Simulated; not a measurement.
# SbSm, PBE: a self-consistent calculation at fixed positions

Program: an electronic-structure code (development build), plane waves with its own PAW datasets. The cell is a known structure type with other elements put in, at an estimated volume. It was generated, and needn't be a real material.

## Input

Lengths are in Å, energies in eV and positions fractional. Keys for the starting density, mixing and convergence are left out.

```yaml
crystal:
  lattice:
    - [3.499399, 0.0, 0.0]
    - [0.0, 3.499399, 0.0]
    - [0.0, 0.0, 4.196828]
  atoms:
    - { symbol: Sb, position: [0.0, 0.0, 0.0] }
    - { symbol: Sm, position: [0.5, 0.5, 0.5] }
kpoints:
  mp_grid: { grid: [5, 5, 4], shift: [0.5, 0.5, 0.5] }
magnetization:
  spin_polarized: false
scf:
  occupations: { method: gaussian, width: 0.2132 }
  lower_state_search: "off"
hamiltonian:
  pseudopotentials: { kind: paw }
  xc: pbe
basis:
  ecutwfc: 420
```

## Result

- Free energy: -14726.1764 eV per cell, -7363.0882 eV per atom (its zero depends on the PAW datasets)
- Energy extrapolated to zero smearing: -14725.8765 eV per cell
- Valence electrons: 31
- k-points at the start of the run: 12
- Spin: not polarised

Electrons near each atom are the smooth valence density's integral over a sphere (radii in Å: Sb 1.40, Sm 1.40). The spheres may overlap, only waves up to 11 Å⁻¹ are summed, and the values aren't ionic charges.

| Atom | Electrons |
|---|---|
| Sb 1 | 13.22 |
| Sm 2 | 13.81 |

Long-wave Fourier components of the smooth valence density, as its integral over the cell times exp(-iG·r), in electrons:

| h k l | d, Å | Re | Im |
|---|---|---|---|
| 0 0 1 | 4.197 | -0.10 | 0.00 |
| 0 1 0 | 3.499 | 0.11 | 0.00 |
| 1 0 0 | 3.499 | 0.11 | 0.00 |
| 0 1 1 | 2.688 | 15.8 | 0.00 |
| 0 1 -1 | 2.688 | 15.8 | 0.00 |
| 1 0 1 | 2.688 | 15.8 | 0.00 |
| 1 0 -1 | 2.688 | 15.8 | 0.00 |
| 1 1 0 | 2.474 | 14.4 | 0.00 |
| 1 -1 0 | 2.474 | 14.4 | 0.00 |
| 1 1 1 | 2.131 | 0.54 | 0.00 |
| 1 1 -1 | 2.131 | 0.54 | 0.00 |
| 1 -1 1 | 2.131 | 0.54 | 0.00 |
| 1 -1 -1 | 2.131 | 0.54 | 0.00 |
| 0 0 2 | 2.098 | 11.6 | 0.00 |

This state isn't known to be the ground state.
